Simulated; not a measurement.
# Si2Os2Nd, r2SCAN +U: a self-consistent calculation at fixed positions

Program: an electronic-structure code (development build), plane waves with its own PAW datasets. The cell is strained, with displaced atoms. It was generated, and needn't be a real material.

## Input

Lengths are in Å, energies in eV and positions fractional. Keys for the starting density, mixing and convergence are left out.

```yaml
crystal:
  lattice:
    - [5.3e-05, 4.07324, -0.045919]
    - [4.276231, 5.3e-05, -0.071228]
    - [2.222641, 2.091121, -5.095652]
  atoms:
    - { symbol: Si, position: [0.380398, 0.37393, 0.249458], spin: 0.0 }
    - { symbol: Si, position: [0.621385, 0.616475, 0.759448], spin: 0.0 }
    - { symbol: Os, position: [0.752492, 0.251825, 0.497529], spin: 2.0 }
    - { symbol: Os, position: [0.257495, 0.754225, 0.500218], spin: 2.0 }
    - { symbol: Nd, position: [0.004099, 0.008363, 0.000982], spin: 3.0 }
kpoints:
  mp_grid: { grid: [5, 5, 4], shift: [0.0, 0.5, 0.0] }
magnetization:
  spin_polarized: true
scf:
  occupations: { method: fermi_dirac }
hamiltonian:
  pseudopotentials: { kind: paw }
  xc: r2scan
  hubbard:
    projectors: all-electron-ortho-atomic
    sites: [{ species: Nd, l: f, u_eff: 6.07 }]
basis:
  ecutwfc: 500
```

## Result

- Free energy: -31421.7371 eV per cell, -6284.3474 eV per atom (its zero depends on the PAW datasets)
- Energy extrapolated to zero smearing: -31421.6854 eV per cell
- Valence electrons: 54
- k-points at the start of the run: 51
- Spin: collinear
- Total spin moment of the cell: about 3.1 μB

Electrons near each atom are the smooth valence density's integral over a sphere (radii in Å: Si 1.40, Os 1.40, Nd 1.40). The spheres may overlap, only waves up to 11 Å⁻¹ are summed, and the values aren't ionic charges. The spin moments are the program's own, from other spheres that don't overlap.

| Atom | Electrons | Spin moment, μB |
|---|---|---|
| Si 1 | 4.00 | -0.01 |
| Si 2 | 3.91 | -0.01 |
| Os 3 | 15.05 | -0.02 |
| Os 4 | 15.04 | -0.02 |
| Nd 5 | 11.45 | 3.05 |

Eigenvalues of the Hubbard occupation matrices (spin up; spin down):

- Nd 5 4f: 0.01 0.01 0.01 0.01 1.00 1.00 1.00; 0.00 0.00 0.00 0.01 0.01 0.01 0.01

Long-wave Fourier components of the smooth valence density, as its integral over the cell times exp(-iG·r), in electrons:

| h k l | d, Å | Re | Im |
|---|---|---|---|
| 0 0 1 | 5.034 | -15.6 | -0.26 |
| 0 1 1 | 3.983 | 5.52 | -0.52 |
| 0 1 0 | 3.888 | 5.96 | -0.54 |
| 1 0 1 | 3.805 | 6.34 | -0.19 |
| 1 0 0 | 3.747 | 5.33 | -0.19 |
| 1 -1 0 | 2.949 | -9.55 | 0.31 |
| 1 1 1 | 2.948 | -9.54 | 0.24 |
| 0 1 2 | 2.684 | 6.99 | -0.39 |
| 1 0 2 | 2.619 | 5.73 | -0.25 |
| 0 1 -1 | 2.598 | 6.17 | -0.19 |
| 1 1 2 | 2.588 | 20.5 | -1.03 |
| 1 0 -1 | 2.562 | 6.05 | -0.09 |
| 1 -1 -1 | 2.553 | 20.2 | -0.12 |
| 1 -1 1 | 2.537 | 20.0 | 0.03 |

This state isn't known to be the ground state. An open f shell has many self-consistent states, and a run often ends in a higher one.
